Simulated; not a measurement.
# Pb2P, r2SCAN with spin-orbit coupling: a self-consistent calculation at fixed positions

Program: an electronic-structure code (development build), plane waves with its own PAW datasets. The cell is a known structure type with other elements put in, at an estimated volume. It was generated, and needn't be a real material.

## Input

Lengths are in Å, energies in eV and positions fractional. Keys for the starting density, mixing and convergence are left out.

```yaml
crystal:
  lattice:
    - [4.234296, 0.0, 0.0]
    - [-2.117148, 3.667011, 0.0]
    - [0.0, 0.0, 4.543853]
  atoms:
    - { symbol: Pb, position: [0.3333, 0.6667, 0.5] }
    - { symbol: Pb, position: [0.6666, 0.3333, 0.5] }
    - { symbol: P, position: [0.0, 0.0, 0.0] }
kpoints:
  mp_grid: { grid: [5, 5, 4], shift: [0.0, 0.0, 0.0] }
magnetization:
  noncollinear: true
  spin_orbit: true
scf:
  occupations: { method: fermi_dirac }
hamiltonian:
  pseudopotentials: { kind: paw_fr }
  xc: r2scan
basis:
  ecutwfc: 500
```

## Result

- Free energy: -24527.8669 eV per cell, -8175.9556 eV per atom (its zero depends on the PAW datasets)
- Energy extrapolated to zero smearing: -24527.8338 eV per cell
- Valence electrons: 33
- k-points at the start of the run: 27
- Spin: spinor wavefunctions, with every site's spin moment under 0.01 μB

Electrons near each atom are the smooth valence density's integral over a sphere (radii in Å: Pb 1.40, P 1.39). The spheres may overlap, only waves up to 11 Å⁻¹ are summed, and the values aren't ionic charges.

| Atom | Electrons |
|---|---|
| Pb 1 | 12.58 |
| Pb 2 | 12.58 |
| P 3 | 4.14 |

Long-wave Fourier components of the smooth valence density, as its integral over the cell times exp(-iG·r), in electrons:

| h k l | d, Å | Re | Im |
|---|---|---|---|
| 0 0 1 | 4.544 | -17.3 | 0.00 |
| 0 1 0 | 3.667 | -6.40 | 0.00 |
| 1 0 0 | 3.667 | -6.41 | 0.00 |
| 1 -1 0 | 3.667 | -6.41 | 0.00 |
| 0 1 1 | 2.854 | 8.65 | 0.00 |
| 0 1 -1 | 2.854 | 8.65 | 0.00 |
| 1 0 1 | 2.854 | 8.65 | 0.00 |
| 1 0 -1 | 2.854 | 8.65 | 0.00 |
| 1 -1 1 | 2.854 | 8.65 | 0.00 |
| 1 -1 -1 | 2.854 | 8.65 | 0.00 |
| 0 0 2 | 2.272 | 11.3 | 0.00 |
| 1 1 0 | 2.117 | 9.72 | 0.00 |
| 1 -2 0 | 2.117 | 9.72 | 0.00 |
| 2 -1 0 | 2.117 | 9.72 | 0.01 |

This state isn't known to be the ground state.
